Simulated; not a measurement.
# Mo2N2, BLYP: a self-consistent calculation at fixed positions

Program: an electronic-structure code (development build), plane waves with its own PAW datasets. The cell is disordered. It was generated, and needn't be a real material.

## Input

Lengths are in Å, energies in eV and positions fractional. Keys for the starting density, mixing and convergence are left out.

```yaml
crystal:
  lattice:
    - [3.082683, -0.149611, -0.200347]
    - [-0.018887, 3.240906, -0.476063]
    - [0.448642, -0.74297, 4.075784]
  atoms:
    - { symbol: Mo, position: [0.700763, 0.903272, 0.752383] }
    - { symbol: Mo, position: [0.345311, 0.562351, 0.180721] }
    - { symbol: "N", position: [0.85026, 0.218411, 0.346627] }
    - { symbol: "N", position: [0.183352, 0.450367, 0.637276] }
kpoints:
  mp_grid: { grid: [6, 6, 5], shift: [0.0, 0.0, 0.5] }
magnetization:
  spin_polarized: false
scf:
  occupations: { method: fermi_dirac, width: 0.0245 }
  lower_state_search: "off"
hamiltonian:
  pseudopotentials: { kind: paw }
  xc: blyp
basis:
  ecutwfc: 420
```

## Result

- Free energy: -10703.9582 eV per cell, -2675.9895 eV per atom (its zero depends on the PAW datasets)
- Energy extrapolated to zero smearing: -10703.9553 eV per cell
- Valence electrons: 38
- k-points at the start of the run: 92
- Spin: not polarised

Electrons near each atom are the smooth valence density's integral over a sphere (radii in Å: Mo 1.40, N 1.02). The spheres may overlap, only waves up to 11 Å⁻¹ are summed, and the values aren't ionic charges.

| Atom | Electrons |
|---|---|
| Mo 1 | 13.22 |
| Mo 2 | 13.24 |
| N 3 | 5.03 |
| N 4 | 5.16 |

Long-wave Fourier components of the smooth valence density, as the integral over the cell of the density times exp(-iG·r), in electrons:

| h k l | d, Å | Re | Im |
|---|---|---|---|
| 0 0 1 | 3.946 | -0.51 | 0.66 |
| 0 1 0 | 3.103 | -3.41 | 3.25 |
| 1 0 0 | 3.087 | -3.70 | 0.68 |
| 0 1 -1 | 2.934 | 2.41 | -5.93 |
| 1 0 1 | 2.481 | -9.85 | -0.90 |
| 1 0 -1 | 2.385 | 3.30 | -2.34 |
| 1 -1 0 | 2.221 | 0.79 | 14.4 |
| 1 -1 1 | 2.191 | 0.82 | 1.29 |
| 1 1 0 | 2.158 | 0.77 | 6.66 |
| 0 1 1 | 2.132 | -3.20 | 8.52 |
| 1 1 -1 | 2.068 | 3.86 | 10.5 |
| 0 0 2 | 1.973 | -7.98 | -3.23 |
| 0 1 -2 | 1.973 | -3.06 | -8.08 |
| 1 1 1 | 1.756 | -0.98 | -6.96 |

This state isn't known to be the ground state.
